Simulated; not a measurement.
# Rb4Te6, BLYP: a self-consistent calculation at fixed positions

Program: an electronic-structure code (development build), plane waves with its own PAW datasets. The cell is a slab in vacuum. It was generated, and needn't be a real material.

## Input

Lengths are in Å, energies in eV and positions fractional. Keys for the starting density, mixing and convergence are left out.

```yaml
crystal:
  lattice:
    - [8.221858, 0.0, 0.0]
    - [-2.177762, -7.577064, 0.0]
    - [0.0, 0.0, 22.41921831]
  atoms:
    - { symbol: Rb, position: [0.124088, 0.058202, 0.42761387] }
    - { symbol: Rb, position: [0.595696, 0.95728, 0.4985438] }
    - { symbol: Rb, position: [0.955416, 0.757537, 0.53871808] }
    - { symbol: Rb, position: [0.430297, 0.629974, 0.620861] }
    - { symbol: Te, position: [0.377241, 0.095992, 0.59713972] }
    - { symbol: Te, position: [0.95854, 0.41433, 0.39893083] }
    - { symbol: Te, position: [0.284501, 0.632674, 0.44526336] }
    - { symbol: Te, position: [0.745562, 0.741357, 0.379139] }
    - { symbol: Te, position: [0.016288, 0.248287, 0.55928141] }
    - { symbol: Te, position: [0.549472, 0.406929, 0.48159899] }
kpoints:
  mp_grid: { grid: [3, 3, 1], shift: [0.0, 0.5, 0.0] }
magnetization:
  spin_polarized: false
scf:
  occupations: { method: fermi_dirac }
  lower_state_search: "off"
hamiltonian:
  pseudopotentials: { kind: paw }
  xc: blyp
efield:
  axis: 3
  dipole_correction: true
  amplitude: -0.097
basis:
  ecutwfc: 420
```

## Result

- Free energy: -55105.1567 eV per cell, -5510.5157 eV per atom (its zero depends on the PAW datasets)
- Energy extrapolated to zero smearing: -55105.0068 eV per cell
- Valence electrons: 132
- k-points at the start of the run: 5
- Spin: not polarised

Electrons near each atom are the smooth valence density's integral over a sphere (radii in Å: Rb 1.40, Te 1.40). The spheres may overlap, only waves up to 11 Å⁻¹ are summed, and the values aren't ionic charges.

| Atom | Electrons |
|---|---|
| Rb 1 | 7.46 |
| Rb 2 | 7.49 |
| Rb 3 | 7.44 |
| Rb 4 | 7.42 |
| Te 5 | 14.02 |
| Te 6 | 13.93 |
| Te 7 | 14.01 |
| Te 8 | 13.96 |
| Te 9 | 14.00 |
| Te 10 | 13.92 |

Long-wave Fourier components of the smooth valence density, as its integral over the cell times exp(-iG·r), in electrons:

| h k l | d, Å | Re | Im |
|---|---|---|---|
| 0 0 1 | 22.419 | -114 | -8.39 |
| 0 0 2 | 11.210 | 69.8 | 12.7 |
| 1 0 0 | 7.902 | 0.35 | -5.36 |
| 0 1 0 | 7.577 | -13.2 | -0.87 |
| 0 0 3 | 7.473 | -19.5 | -11.5 |
| 1 0 1 | 7.453 | 13.8 | -5.35 |
| 1 0 -1 | 7.453 | -13.8 | 17.2 |
| 0 1 1 | 7.178 | 23.2 | 15.9 |
| 0 1 -1 | 7.178 | -0.47 | -10.2 |
| 1 0 2 | 6.458 | -19.7 | 8.23 |
| 1 0 -2 | 6.458 | 16.8 | -21.2 |
| 1 -1 0 | 6.428 | 6.50 | 6.78 |
| 0 1 2 | 6.277 | -25.7 | -28.6 |
| 0 1 -2 | 6.277 | 11.7 | 14.8 |

This state isn't known to be the ground state.
